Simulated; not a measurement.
# Ca4Cr2As4, RPBE: a self-consistent calculation at fixed positions

Program: an electronic-structure code (development build), plane waves with its own PAW datasets. The cell is a known structure type with other elements put in, at an estimated volume. It was generated, and needn't be a real material.

## Input

Lengths are in Å, energies in eV and positions fractional. Keys for the starting density, mixing and convergence are left out.

```yaml
crystal:
  lattice:
    - [4.21652651, 0.0, 0.0]
    - [2.10826326, -8.06237323, 0.0]
    - [0.0, 0.0, -6.97671286]
  atoms:
    - { symbol: Ca, position: [0.30024, 0.39952, 0.4339] }
    - { symbol: Ca, position: [0.69976, 0.60048, 0.9339] }
    - { symbol: Ca, position: [0.46813, 0.06374, 0.77097] }
    - { symbol: Ca, position: [0.53187, 0.93626, 0.27097] }
    - { symbol: Cr, position: [0.09918, 0.80164, 0.60716] }
    - { symbol: Cr, position: [0.90082, 0.19836, 0.10716] }
    - { symbol: As, position: [0.06407, 0.87186, 0.98353] }
    - { symbol: As, position: [0.93593, 0.12814, 0.48353] }
    - { symbol: As, position: [0.32003, 0.35994, 0.99999] }
    - { symbol: As, position: [0.67997, 0.64006, 0.49999] }
kpoints:
  mp_grid: { grid: [5, 3, 3], shift: [0.5, 0.0, 0.5] }
magnetization:
  spin_polarized: false
scf:
  occupations: { method: fermi_dirac }
  lower_state_search: "off"
hamiltonian:
  pseudopotentials: { kind: paw }
  xc: rpbe
basis:
  ecutwfc: 420
```

## Result

- Free energy: -33502.0305 eV per cell, -3350.2030 eV per atom (its zero depends on the PAW datasets)
- Energy extrapolated to zero smearing: -33501.7669 eV per cell
- Valence electrons: 128
- k-points at the start of the run: 16
- Spin: not polarised

Electrons near each atom are the smooth valence density's integral over a sphere (radii in Å: Ca 1.40, Cr 1.40, As 1.40). The spheres may overlap, only waves up to 11 Å⁻¹ are summed, and the values aren't ionic charges.

| Atom | Electrons |
|---|---|
| Ca 1 | 8.44 |
| Ca 2 | 8.44 |
| Ca 3 | 8.53 |
| Ca 4 | 8.53 |
| Cr 5 | 13.07 |
| Cr 6 | 13.07 |
| As 7 | 14.14 |
| As 8 | 14.14 |
| As 9 | 14.15 |
| As 10 | 14.15 |

Long-wave Fourier components of the smooth valence density, as its integral over the cell times exp(-iG·r), in electrons:

| h k l | d, Å | Re | Im |
|---|---|---|---|
| 0 1 0 | 8.062 | 12.1 | 0.00 |
| 0 1 1 | 5.276 | -13.9 | -11.6 |
| 0 1 -1 | 5.276 | 13.9 | -11.6 |
| 1 0 0 | 4.079 | 11.8 | 0.00 |
| 1 1 0 | 4.079 | 11.8 | 0.00 |
| 0 2 0 | 4.031 | -9.06 | 0.00 |
| 1 0 1 | 3.522 | 5.98 | -8.82 |
| 1 0 -1 | 3.522 | -5.98 | -8.82 |
| 1 1 1 | 3.522 | -5.98 | 8.82 |
| 1 1 -1 | 3.522 | 5.98 | 8.82 |
| 0 2 1 | 3.490 | 3.84 | 22.0 |
| 0 2 -1 | 3.490 | -3.84 | 22.0 |
| 0 0 2 | 3.488 | 44.7 | -2.75 |
| 1 2 0 | 3.317 | 22.3 | 0.00 |

This state isn't known to be the ground state.
